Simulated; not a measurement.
# Fe4Te2O6, PBE +U: a self-consistent calculation at fixed positions

Program: an electronic-structure code (development build), plane waves with its own PAW datasets. The cell is a known structure type with other elements put in, at an estimated volume. It was generated, and needn't be a real material.

## Input

Lengths are in Å, energies in eV and positions fractional. Keys for the starting density, mixing and convergence are left out.

```yaml
crystal:
  lattice:
    - [5.07513972, 0.0, 0.0]
    - [2.53756936, -4.79430168, 0.0]
    - [1.31893436, 0.0, -13.69770114]
  atoms:
    - { symbol: Fe, position: [0.9587, 0.6794, 0.0651], spin: 4.0 }
    - { symbol: Fe, position: [0.3619, 0.6794, 0.9349], spin: 4.0 }
    - { symbol: Fe, position: [0.0413, 0.3206, 0.9349], spin: 4.0 }
    - { symbol: Fe, position: [0.6381, 0.3206, 0.0651], spin: 4.0 }
    - { symbol: Te, position: [0.2604, 0.0, 0.1604] }
    - { symbol: Te, position: [0.7396, 0.0, 0.8396] }
    - { symbol: O, position: [0.3334, 0.7004, 0.0815] }
    - { symbol: O, position: [0.9662, 0.7004, 0.9185] }
    - { symbol: O, position: [0.6666, 0.2996, 0.9185] }
    - { symbol: O, position: [0.0338, 0.2996, 0.0815] }
    - { symbol: O, position: [0.6414, 0.0, 0.136] }
    - { symbol: O, position: [0.3586, 0.0, 0.864] }
kpoints:
  mp_grid: { grid: [4, 4, 2], shift: [0.0, 0.5, 0.5] }
magnetization:
  spin_polarized: true
scf:
  occupations: { method: cold, width: 0.0257 }
hamiltonian:
  pseudopotentials: { kind: paw }
  xc: pbe
  hubbard:
    projectors: all-electron-ortho-atomic
    sites: [{ species: Fe, l: d, u_eff: 3.09 }]
basis:
  ecutwfc: 420
```

## Result

- Free energy: -35268.7514 eV per cell, -2939.0626 eV per atom (its zero depends on the PAW datasets)
- Energy extrapolated to zero smearing: -35268.7516 eV per cell
- Valence electrons: 132
- k-points at the start of the run: 16 (the crystal's symmetry wasn't imposed)
- Spin: collinear
- Total spin moment of the cell: about 12.2 μB

Electrons near each atom are the smooth valence density's integral over a sphere (radii in Å: Fe 1.40, Te 1.40, O 0.95). The spheres may overlap, only waves up to 11 Å⁻¹ are summed, and the values aren't ionic charges. The spin moments are the program's own, from other spheres that don't overlap.

| Atom | Electrons | Spin moment, μB |
|---|---|---|
| Fe 1 | 16.14 | 2.72 |
| Fe 2 | 16.16 | 2.69 |
| Fe 3 | 16.14 | 2.75 |
| Fe 4 | 16.13 | 2.80 |
| Te 5 | 14.82 | -0.03 |
| Te 6 | 14.82 | -0.03 |
| O 7 | 5.87 | 0.06 |
| O 8 | 5.87 | 0.05 |
| O 9 | 5.87 | 0.06 |
| O 10 | 5.87 | 0.05 |
| O 11 | 5.77 | 0.01 |
| O 12 | 5.77 | 0.01 |

Long-wave Fourier components of the smooth valence density, as its integral over the cell times exp(-iG·r), in electrons:

| h k l | d, Å | Re | Im |
|---|---|---|---|
| 0 0 1 | 13.698 | 102 | 0.00 |
| 0 0 2 | 6.849 | 38.7 | 0.02 |
| 0 1 0 | 4.794 | 5.45 | 0.03 |
| 0 0 3 | 4.566 | -13.9 | 0.04 |
| 0 1 1 | 4.525 | -7.18 | 0.00 |
| 0 1 -1 | 4.525 | -7.18 | 0.04 |
| 1 0 0 | 4.469 | 5.46 | 0.00 |
| 1 1 0 | 4.469 | 5.45 | -0.01 |
| 1 0 1 | 4.359 | -1.42 | -0.02 |
| 1 1 1 | 4.359 | -1.45 | 0.01 |
| 1 0 -1 | 4.146 | 15.1 | 0.01 |
| 1 1 -1 | 4.146 | 15.1 | -0.01 |
| 0 1 2 | 3.928 | -29.7 | -0.03 |
| 0 1 -2 | 3.928 | -29.7 | 0.03 |

This state isn't known to be the ground state.
